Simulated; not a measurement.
# Cu2Si2P2, a composed functional: a self-consistent calculation at fixed positions

Program: an electronic-structure code (development build), plane waves with its own PAW datasets. The cell is a known structure type with other elements put in, at an estimated volume. It was generated, and needn't be a real material.

## Input

Lengths are in Å, energies in eV and positions fractional. Keys for the starting density, mixing and convergence are left out.

```yaml
crystal:
  lattice:
    - [3.945841, 0.0, 0.0]
    - [-1.97292, 3.417201, 0.0]
    - [0.0, 0.0, 7.015146]
  atoms:
    - { symbol: Cu, position: [0.3333, 0.6667, 0.25] }
    - { symbol: Cu, position: [0.6666, 0.3333, 0.75] }
    - { symbol: Si, position: [0.3333, 0.6667, 0.75] }
    - { symbol: Si, position: [0.6666, 0.3333, 0.25] }
    - { symbol: P, position: [0.0, 0.0, 0.0] }
    - { symbol: P, position: [0.0, 0.0, 0.5] }
kpoints:
  mp_grid: { grid: [5, 5, 3], shift: [0.0, 0.0, 0.0] }
magnetization:
  spin_polarized: false
scf:
  occupations: { method: fermi_dirac }
  lower_state_search: "off"
hamiltonian:
  pseudopotentials: { kind: paw }
  xc:
    exchange: { pbe: { weight: 1.0, kappa: 0.734, mu: 0.1613 } }
    correlation: { pbe: { weight: 1.0, beta: 0.0694 } }
basis:
  ecutwfc: 420
```

## Result

- Free energy: -15935.1790 eV per cell, -2655.8632 eV per atom (its zero depends on the PAW datasets)
- Energy extrapolated to zero smearing: -15935.1248 eV per cell
- Valence electrons: 56
- k-points at the start of the run: 18
- Spin: not polarised

Electrons near each atom are the smooth valence density's integral over a sphere (radii in Å: Cu 1.40, Si 1.40, P 1.39). The spheres may overlap, only waves up to 11 Å⁻¹ are summed, and the values aren't ionic charges.

| Atom | Electrons |
|---|---|
| Cu 1 | 18.78 |
| Cu 2 | 18.78 |
| Si 3 | 3.31 |
| Si 4 | 3.31 |
| P 5 | 4.04 |
| P 6 | 4.04 |

Long-wave Fourier components of the smooth valence density, as its integral over the cell times exp(-iG·r), in electrons:

| h k l | d, Å | Re | Im |
|---|---|---|---|
| 0 0 2 | 3.508 | -29.4 | 0.00 |
| 0 1 0 | 3.417 | -12.3 | 0.00 |
| 1 -1 0 | 3.417 | -12.4 | -0.01 |
| 1 0 0 | 3.417 | -12.4 | -0.01 |
| 0 1 1 | 3.072 | 23.6 | 0.00 |
| 0 1 -1 | 3.072 | -23.6 | 0.00 |
| 1 -1 1 | 3.072 | 23.6 | 0.01 |
| 1 -1 -1 | 3.072 | -23.6 | -0.01 |
| 1 0 1 | 3.072 | -23.6 | -0.01 |
| 1 0 -1 | 3.072 | 23.6 | 0.01 |
| 0 1 2 | 2.448 | 15.3 | 0.00 |
| 0 1 -2 | 2.448 | 15.3 | 0.00 |
| 1 -1 2 | 2.448 | 15.3 | 0.00 |
| 1 -1 -2 | 2.448 | 15.3 | 0.00 |

This state isn't known to be the ground state.
